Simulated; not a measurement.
# NiO6TeBa2, PBE: a self-consistent calculation at fixed positions

Program: an electronic-structure code (development build), plane waves with its own PAW datasets. The cell is a known structure type with other elements put in, then strained and with its atoms displaced. It was generated, and needn't be a real material.

## Input

Lengths are in Å, energies in eV and positions fractional. Keys for the starting density, mixing and convergence are left out.

```yaml
crystal:
  lattice:
    - [0.038, 5.344329, -0.042324]
    - [5.419794, 0.038, -0.027527]
    - [2.750175, 2.723881, -4.188643]
  atoms:
    - { symbol: Ni, position: [0.98934, 0.987878, 0.011106] }
    - { symbol: O, position: [0.241826, 0.259435, 0.010879] }
    - { symbol: O, position: [0.264802, 0.754286, 0.000636] }
    - { symbol: O, position: [0.756749, 0.743229, 0.998882] }
    - { symbol: O, position: [0.711623, 0.21502, 0.0237] }
    - { symbol: Te, position: [0.491982, 0.523628, 0.986886] }
    - { symbol: O, position: [0.269953, 0.286268, 0.430459] }
    - { symbol: O, position: [0.715418, 0.701674, 0.54865] }
    - { symbol: Ba, position: [0.736861, 0.263844, 0.503703] }
    - { symbol: Ba, position: [0.252136, 0.767216, 0.507951] }
kpoints:
  mp_grid: { grid: [4, 4, 4], shift: [0.5, 0.5, 0.5] }
magnetization:
  spin_polarized: false
scf:
  occupations: { method: fermi_dirac }
  lower_state_search: "off"
hamiltonian:
  pseudopotentials: { kind: paw }
  xc: pbe
basis:
  ecutwfc: 420
```

## Result

- Free energy: -28123.4332 eV per cell, -2812.3433 eV per atom (its zero depends on the PAW datasets)
- Energy extrapolated to zero smearing: -28123.3922 eV per cell
- Valence electrons: 90
- k-points at the start of the run: 32
- Spin: not polarised

Electrons near each atom are the smooth valence density's integral over a sphere (radii in Å: Ni 1.38, O 0.95, Te 1.40, Ba 1.40). The spheres may overlap, only waves up to 11 Å⁻¹ are summed, and the values aren't ionic charges.

| Atom | Electrons |
|---|---|
| Ni 1 | 18.10 |
| O 2 | 5.81 |
| O 3 | 5.95 |
| O 4 | 5.82 |
| O 5 | 5.75 |
| Te 6 | 16.19 |
| O 7 | 5.82 |
| O 8 | 5.84 |
| Ba 9 | 7.50 |
| Ba 10 | 7.51 |

Long-wave Fourier components of the smooth valence density, as its integral over the cell times exp(-iG·r), in electrons:

| h k l | d, Å | Re | Im |
|---|---|---|---|
| 0 1 1 | 4.560 | 1.81 | 0.82 |
| 1 0 1 | 4.526 | 1.42 | -1.80 |
| 0 1 0 | 4.518 | 1.78 | 2.85 |
| 1 0 0 | 4.462 | -0.04 | 0.19 |
| 0 0 1 | 4.153 | 26.6 | -1.48 |
| 1 1 1 | 3.832 | 25.5 | 4.72 |
| 1 -1 0 | 3.779 | 25.6 | 1.14 |
| 1 1 2 | 2.842 | 19.8 | -1.27 |
| 1 -1 1 | 2.801 | 19.6 | 2.07 |
| 1 1 0 | 2.791 | 19.1 | 1.43 |
| 1 -1 -1 | 2.789 | 19.1 | 3.18 |
| 0 2 1 | 2.710 | 18.1 | -1.42 |
| 2 0 1 | 2.672 | 18.2 | 3.44 |
| 0 1 2 | 2.476 | 7.03 | -0.18 |

This state isn't known to be the ground state.
